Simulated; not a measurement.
# K2Cl2O6, r2SCAN: a self-consistent calculation at fixed positions

Program: an electronic-structure code (development build), plane waves with its own PAW datasets. The cell is a slab in vacuum. It was generated, and needn't be a real material.

## Input

Lengths are in Å, energies in eV and positions fractional. Keys for the starting density, mixing and convergence are left out.

```yaml
crystal:
  lattice:
    - [6.788809, 0.0, 0.0]
    - [-1.373093, -6.937129, 0.0]
    - [0.0, 0.0, 19.95265628]
  atoms:
    - { symbol: K, position: [0.717402, 0.191555, 0.43732319] }
    - { symbol: K, position: [0.333822, 0.616101, 0.46713536] }
    - { symbol: Cl, position: [0.214886, 0.083256, 0.48410532] }
    - { symbol: Cl, position: [0.825813, 0.723645, 0.42600844] }
    - { symbol: O, position: [0.208629, 0.950512, 0.54021744] }
    - { symbol: O, position: [0.964644, 0.474569, 0.53157451] }
    - { symbol: O, position: [0.38654, 0.255282, 0.50413236] }
    - { symbol: O, position: [0.733014, 0.804106, 0.47294554] }
    - { symbol: O, position: [0.823341, 0.179742, 0.57399156] }
    - { symbol: O, position: [0.320956, 0.99632, 0.43136239] }
kpoints:
  mp_grid: { grid: [3, 3, 1], shift: [0.0, 0.5, 0.0] }
magnetization:
  spin_polarized: false
scf:
  occupations: { method: methfessel_paxton, width: 0.0875 }
  lower_state_search: "off"
hamiltonian:
  pseudopotentials: { kind: paw }
  xc: r2scan
efield:
  axis: 3
  dipole_correction: true
basis:
  ecutwfc: 500
```

## Result

- Free energy: -8644.1663 eV per cell, -864.4166 eV per atom (its zero depends on the PAW datasets)
- Energy extrapolated to zero smearing: -8644.1566 eV per cell
- Valence electrons: 68
- k-points at the start of the run: 5
- Spin: not polarised

Electrons near each atom are the smooth valence density's integral over a sphere (radii in Å: K 1.40, Cl 1.28, O 0.95). The spheres may overlap, only waves up to 11 Å⁻¹ are summed, and the values aren't ionic charges.

| Atom | Electrons |
|---|---|
| K 1 | 7.82 |
| K 2 | 7.81 |
| Cl 3 | 8.94 |
| Cl 4 | 7.85 |
| O 5 | 5.91 |
| O 6 | 5.16 |
| O 7 | 5.79 |
| O 8 | 6.20 |
| O 9 | 5.09 |
| O 10 | 5.95 |

Long-wave Fourier components of the smooth valence density, as its integral over the cell times exp(-iG·r), in electrons:

| h k l | d, Å | Re | Im |
|---|---|---|---|
| 0 0 1 | 19.953 | -64.0 | -6.66 |
| 0 0 2 | 9.976 | 53.0 | 11.7 |
| 0 1 0 | 6.937 | 10.9 | -3.60 |
| 1 0 0 | 6.660 | 0.76 | -2.01 |
| 0 0 3 | 6.651 | -37.8 | -14.2 |
| 0 1 1 | 6.552 | -6.00 | 1.95 |
| 0 1 -1 | 6.552 | -13.8 | 4.77 |
| 1 0 1 | 6.317 | 0.53 | 6.58 |
| 1 0 -1 | 6.317 | -1.43 | -0.76 |
| 0 1 2 | 5.696 | 0.30 | -0.15 |
| 0 1 -2 | 5.696 | 13.9 | -5.19 |
| 1 0 2 | 5.539 | -2.08 | -12.1 |
| 1 0 -2 | 5.539 | 1.39 | 1.55 |
| 1 -1 0 | 5.351 | -3.41 | -7.54 |

This state isn't known to be the ground state.
